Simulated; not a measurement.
# B2, PBE: a self-consistent calculation at fixed positions

Program: an electronic-structure code (development build), plane waves with its own PAW datasets. The system is an isolated atom, molecule or cluster in a periodic box.

## Input

Lengths are in Å, energies in eV and positions fractional. Keys for the starting density, mixing and convergence are left out.

```yaml
crystal:
  lattice:
    - [10.113262, 0.0, 0.0]
    - [0.0, 9.743143, 0.0]
    - [0.0, 0.0, 11.165]
  atoms:
    - { symbol: B, position: [0.493703451, 0.510598063, 0.43231165], spin: -0.15 }
    - { symbol: B, position: [0.506296549, 0.489401937, 0.56768835], spin: -0.15 }
kpoints:
  mp_grid: { grid: [1, 1, 1], shift: [0.0, 0.0, 0.0] }
magnetization:
  spin_polarized: true
scf:
  occupations: { method: gaussian, width: 0.1047 }
hamiltonian:
  pseudopotentials: { kind: paw }
  xc: pbe
basis:
  ecutwfc: 420
total_charge: -1
```

## Result

- Free energy: -306.2629 eV per cell, -153.1315 eV per atom (its zero depends on the PAW datasets)
- Energy extrapolated to zero smearing: -306.2629 eV per cell
- Valence electrons: 7
- k-points at the start of the run: 1
- Spin: collinear
- Total spin moment of the cell: about -3.0 μB

Electrons near each atom are the smooth valence density's integral over a sphere (radii in Å: B 1.15). The spheres may overlap, only waves up to 11 Å⁻¹ are summed, and the values aren't ionic charges. The spin moments are the program's own, from other spheres that don't overlap.

| Atom | Electrons | Spin moment, μB |
|---|---|---|
| B 1 | 2.57 | -0.33 |
| B 2 | 2.57 | -0.33 |

Long-wave Fourier components of the smooth valence density, as its integral over the cell times exp(-iG·r), in electrons:

| h k l | d, Å | Re | Im |
|---|---|---|---|
| 0 0 1 | 11.165 | -5.65 | 0.00 |
| 1 0 0 | 10.113 | -6.28 | 0.00 |
| 0 1 0 | 9.743 | -6.22 | 0.00 |
| 1 0 1 | 7.495 | 5.00 | 0.00 |
| 1 0 -1 | 7.495 | 5.24 | 0.00 |
| 0 1 1 | 7.341 | 5.28 | 0.00 |
| 0 1 -1 | 7.341 | 4.88 | 0.00 |
| 1 1 0 | 7.017 | 5.64 | 0.00 |
| 1 -1 0 | 7.017 | 5.60 | 0.00 |
| 1 1 1 | 5.941 | -4.71 | 0.00 |
| 1 1 -1 | 5.941 | -4.57 | 0.00 |
| 1 -1 1 | 5.941 | -4.33 | 0.00 |
| 1 -1 -1 | 5.941 | -4.89 | 0.00 |
| 0 0 2 | 5.582 | 2.97 | 0.00 |

This state isn't known to be the ground state.
